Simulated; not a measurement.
# Se8Pt2Sc3Na, a composed functional: a self-consistent calculation at fixed positions

Program: an electronic-structure code (development build), plane waves with its own PAW datasets. The cell is a known structure type with other elements put in, at an estimated volume. It was generated, and needn't be a real material.

## Input

Lengths are in Å, energies in eV and positions fractional. Keys for the starting density, mixing and convergence are left out.

```yaml
crystal:
  lattice:
    - [7.986958, 0.0, 0.0]
    - [-3.993479, 6.91691, 0.0]
    - [0.0, 0.0, 6.437174]
  atoms:
    - { symbol: Se, position: [0.33333, 0.66667, 0.76685] }
    - { symbol: Se, position: [0.66667, 0.33333, 0.23315] }
    - { symbol: Se, position: [0.65026, 0.82513, 0.23565] }
    - { symbol: Se, position: [0.17487, 0.82513, 0.23565] }
    - { symbol: Se, position: [0.17487, 0.34974, 0.23565] }
    - { symbol: Se, position: [0.82513, 0.65026, 0.76435] }
    - { symbol: Se, position: [0.82513, 0.17487, 0.76435] }
    - { symbol: Se, position: [0.34974, 0.17487, 0.76435] }
    - { symbol: Pt, position: [0.33333, 0.66667, 0.39265] }
    - { symbol: Pt, position: [0.66667, 0.33333, 0.60735] }
    - { symbol: Sc, position: [0.5, 0.0, 0.0] }
    - { symbol: Sc, position: [0.0, 0.5, 0.0] }
    - { symbol: Sc, position: [0.5, 0.5, 0.0] }
    - { symbol: Na, position: [0.0, 0.0, 0.5] }
kpoints:
  mp_grid: { grid: [3, 3, 3], shift: [0.0, 0.0, 0.5] }
magnetization:
  spin_polarized: false
scf:
  occupations: { method: fermi_dirac }
  lower_state_search: "off"
hamiltonian:
  pseudopotentials: { kind: paw }
  xc: { exchange: r2scan, correlation: pbe }
basis:
  ecutwfc: 500
```

## Result

- Free energy: -76816.5757 eV per cell, -5486.8983 eV per atom (its zero depends on the PAW datasets)
- Energy extrapolated to zero smearing: -76816.4026 eV per cell
- Valence electrons: 206
- k-points at the start of the run: 7
- Spin: not polarised

Electrons near each atom are the smooth valence density's integral over a sphere (radii in Å: Se 1.40, Pt 1.40, Sc 1.40, Na 1.40). The spheres may overlap, only waves up to 11 Å⁻¹ are summed, and the values aren't ionic charges.

| Atom | Electrons |
|---|---|
| Se 1 | 15.22 |
| Se 2 | 15.22 |
| Se 3 | 15.13 |
| Se 4 | 15.13 |
| Se 5 | 15.13 |
| Se 6 | 15.13 |
| Se 7 | 15.13 |
| Se 8 | 15.13 |
| Pt 9 | 17.08 |
| Pt 10 | 17.08 |
| Sc 11 | 9.46 |
| Sc 12 | 9.46 |
| Sc 13 | 9.46 |
| Na 14 | 8.25 |

Long-wave Fourier components of the smooth valence density, as its integral over the cell times exp(-iG·r), in electrons:

| h k l | d, Å | Re | Im |
|---|---|---|---|
| 1 0 0 | 6.917 | -22.7 | 0.00 |
| 1 -1 0 | 6.917 | -22.7 | 0.00 |
| 0 1 0 | 6.917 | -22.7 | 0.00 |
| 0 0 1 | 6.437 | 5.99 | 0.00 |
| 1 0 1 | 4.712 | -23.8 | 0.00 |
| 1 0 -1 | 4.712 | 13.0 | 0.00 |
| 1 -1 1 | 4.712 | 13.0 | 0.00 |
| 1 -1 -1 | 4.712 | -23.8 | 0.00 |
| 0 1 1 | 4.712 | 13.0 | 0.00 |
| 0 1 -1 | 4.712 | -23.8 | 0.00 |
| 2 -1 0 | 3.994 | 26.8 | 0.00 |
| 1 1 0 | 3.994 | 26.8 | 0.00 |
| 1 -2 0 | 3.994 | 26.8 | 0.00 |
| 2 0 0 | 3.458 | -31.5 | 0.00 |

This state isn't known to be the ground state.
